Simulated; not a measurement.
# La4As4Te4C, r2SCAN: a self-consistent calculation at fixed positions

Program: an electronic-structure code (development build), plane waves with its own PAW datasets. The cell is a crystal's, with a point defect. It was generated, and needn't be a real material.

## Input

Lengths are in Å, energies in eV and positions fractional. Keys for the starting density, mixing and convergence are left out.

```yaml
crystal:
  lattice:
    - [7.696022, -0.004917, 0.005426]
    - [-0.002618, 4.087925, -5.7e-05]
    - [0.007131, -0.00014, 10.121376]
  atoms:
    - { symbol: La, position: [0.225877, 0.24574, 0.343414] }
    - { symbol: La, position: [0.275648, 0.774233, 0.838666] }
    - { symbol: La, position: [0.735824, 0.255104, 0.152433] }
    - { symbol: La, position: [0.782525, 0.756548, 0.643124] }
    - { symbol: As, position: [0.093824, 0.247071, 0.045332] }
    - { symbol: As, position: [0.401678, 0.771503, 0.558465] }
    - { symbol: As, position: [0.610527, 0.26528, 0.478495] }
    - { symbol: As, position: [0.90478, 0.758471, 0.94958] }
    - { symbol: Te, position: [0.090422, 0.260965, 0.656916] }
    - { symbol: Te, position: [0.428692, 0.746086, 0.143584] }
    - { symbol: Te, position: [0.563192, 0.265955, 0.83858] }
    - { symbol: Te, position: [0.915797, 0.75864, 0.355301] }
    - { symbol: C, position: [0.612616, 0.660889, 0.33792] }
kpoints:
  mp_grid: { grid: [3, 5, 2], shift: [0.0, 0.0, 0.5] }
magnetization:
  spin_polarized: false
scf:
  occupations: { method: fermi_dirac, width: 0.0716 }
  lower_state_search: "off"
hamiltonian:
  pseudopotentials: { kind: paw }
  xc: r2scan
total_charge: 2
basis:
  ecutwfc: 500
```

## Result

- Free energy: -72783.1107 eV per cell, -5598.7008 eV per atom (its zero depends on the PAW datasets)
- Energy extrapolated to zero smearing: -72783.0932 eV per cell
- Valence electrons: 170
- k-points at the start of the run: 15
- Spin: not polarised

Electrons near each atom are the smooth valence density's integral over a sphere (radii in Å: La 1.40, As 1.40, Te 1.40, C 1.06). The spheres may overlap, only waves up to 11 Å⁻¹ are summed, and the values aren't ionic charges.

| Atom | Electrons |
|---|---|
| La 1 | 8.12 |
| La 2 | 8.25 |
| La 3 | 8.19 |
| La 4 | 8.21 |
| As 5 | 13.96 |
| As 6 | 13.88 |
| As 7 | 14.05 |
| As 8 | 13.90 |
| Te 9 | 14.23 |
| Te 10 | 14.17 |
| Te 11 | 14.21 |
| Te 12 | 14.25 |
| C 13 | 3.39 |

Long-wave Fourier components of the smooth valence density, as its integral over the cell times exp(-iG·r), in electrons:

| h k l | d, Å | Re | Im |
|---|---|---|---|
| 0 0 1 | 10.121 | -3.10 | 1.99 |
| 1 0 0 | 7.696 | -2.46 | 2.15 |
| 1 0 1 | 6.130 | 16.4 | -4.57 |
| 1 0 -1 | 6.122 | 7.53 | -2.54 |
| 0 0 2 | 5.061 | 14.2 | -2.64 |
| 1 0 2 | 4.231 | -11.6 | 6.05 |
| 1 0 -2 | 4.226 | 16.0 | 0.02 |
| 0 1 0 | 4.088 | -0.74 | 2.35 |
| 2 0 0 | 3.848 | 18.9 | -1.49 |
| 0 1 -1 | 3.791 | -7.30 | -2.21 |
| 0 1 1 | 3.790 | 8.51 | 0.06 |
| 1 -1 0 | 3.612 | 5.32 | -0.76 |
| 1 1 0 | 3.608 | -0.51 | -4.76 |
| 2 0 1 | 3.599 | 15.2 | 4.92 |

This state isn't known to be the ground state.
